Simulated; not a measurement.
# Sn2Li2Mg2Pd2, a composed functional: a self-consistent calculation at fixed positions

Program: an electronic-structure code (development build), plane waves with its own PAW datasets. The cell is disordered. It was generated, and needn't be a real material.

## Input

Lengths are in Å, energies in eV and positions fractional. Keys for the starting density, mixing and convergence are left out.

```yaml
crystal:
  lattice:
    - [5.376533, -0.037162, 0.246042]
    - [-0.296624, 5.1416, -0.748192]
    - [0.440011, 1.676568, 5.26521]
  atoms:
    - { symbol: Sn, position: [0.072369, 0.506783, 0.0298] }
    - { symbol: Sn, position: [0.816984, 0.653973, 0.442667] }
    - { symbol: Li, position: [0.715498, 0.267522, 0.827946] }
    - { symbol: Li, position: [0.530439, 0.214261, 0.423429] }
    - { symbol: Mg, position: [0.249517, 0.029624, 0.880408] }
    - { symbol: Mg, position: [0.028445, 0.147349, 0.456684] }
    - { symbol: Pd, position: [0.314323, 0.718445, 0.499334] }
    - { symbol: Pd, position: [0.565924, 0.665886, 0.040658] }
kpoints:
  mp_grid: { grid: [4, 4, 4], shift: [0.0, 0.0, 0.5] }
magnetization:
  spin_polarized: false
scf:
  occupations: { method: fermi_dirac }
  lower_state_search: "off"
hamiltonian:
  pseudopotentials: { kind: paw }
  xc: { exchange: { b88: 0.51, rpbe: 0.49 }, correlation: lyp }
basis:
  ecutwfc: 420
```

## Result

- Free energy: -30300.8050 eV per cell, -3787.6006 eV per atom (its zero depends on the PAW datasets)
- Energy extrapolated to zero smearing: -30300.7510 eV per cell
- Valence electrons: 90
- k-points at the start of the run: 32
- Spin: not polarised

Electrons near each atom are the smooth valence density's integral over a sphere (radii in Å: Sn 1.40, Li 1.40, Mg 1.40, Pd 1.40). The spheres may overlap, only waves up to 11 Å⁻¹ are summed, and the values aren't ionic charges.

| Atom | Electrons |
|---|---|
| Sn 1 | 12.42 |
| Sn 2 | 12.45 |
| Li 3 | 2.85 |
| Li 4 | 2.81 |
| Mg 5 | 9.01 |
| Mg 6 | 9.11 |
| Pd 7 | 17.26 |
| Pd 8 | 17.27 |

Long-wave Fourier components of the smooth valence density, as the integral over the cell of the density times exp(-iG·r), in electrons:

| h k l | d, Å | Re | Im |
|---|---|---|---|
| 0 0 1 | 5.425 | -3.06 | -5.60 |
| 1 0 0 | 5.321 | 0.25 | -9.98 |
| 0 1 0 | 5.118 | -14.7 | 25.0 |
| 1 0 1 | 4.081 | -0.56 | 0.21 |
| 0 1 1 | 4.080 | -1.81 | 5.88 |
| 1 -1 0 | 3.869 | 0.23 | 6.44 |
| 1 0 -1 | 3.567 | -14.2 | 2.84 |
| 1 1 0 | 3.531 | 1.01 | -25.1 |
| 0 1 -1 | 3.445 | -13.2 | -11.5 |
| 1 1 1 | 3.282 | -12.6 | -0.40 |
| 1 -1 -1 | 3.195 | -2.39 | 6.04 |
| 1 -1 1 | 3.107 | 9.22 | -2.70 |
| 1 1 -1 | 2.716 | -13.0 | -7.21 |
| 0 0 2 | 2.712 | 38.9 | 10.1 |

This state isn't known to be the ground state.
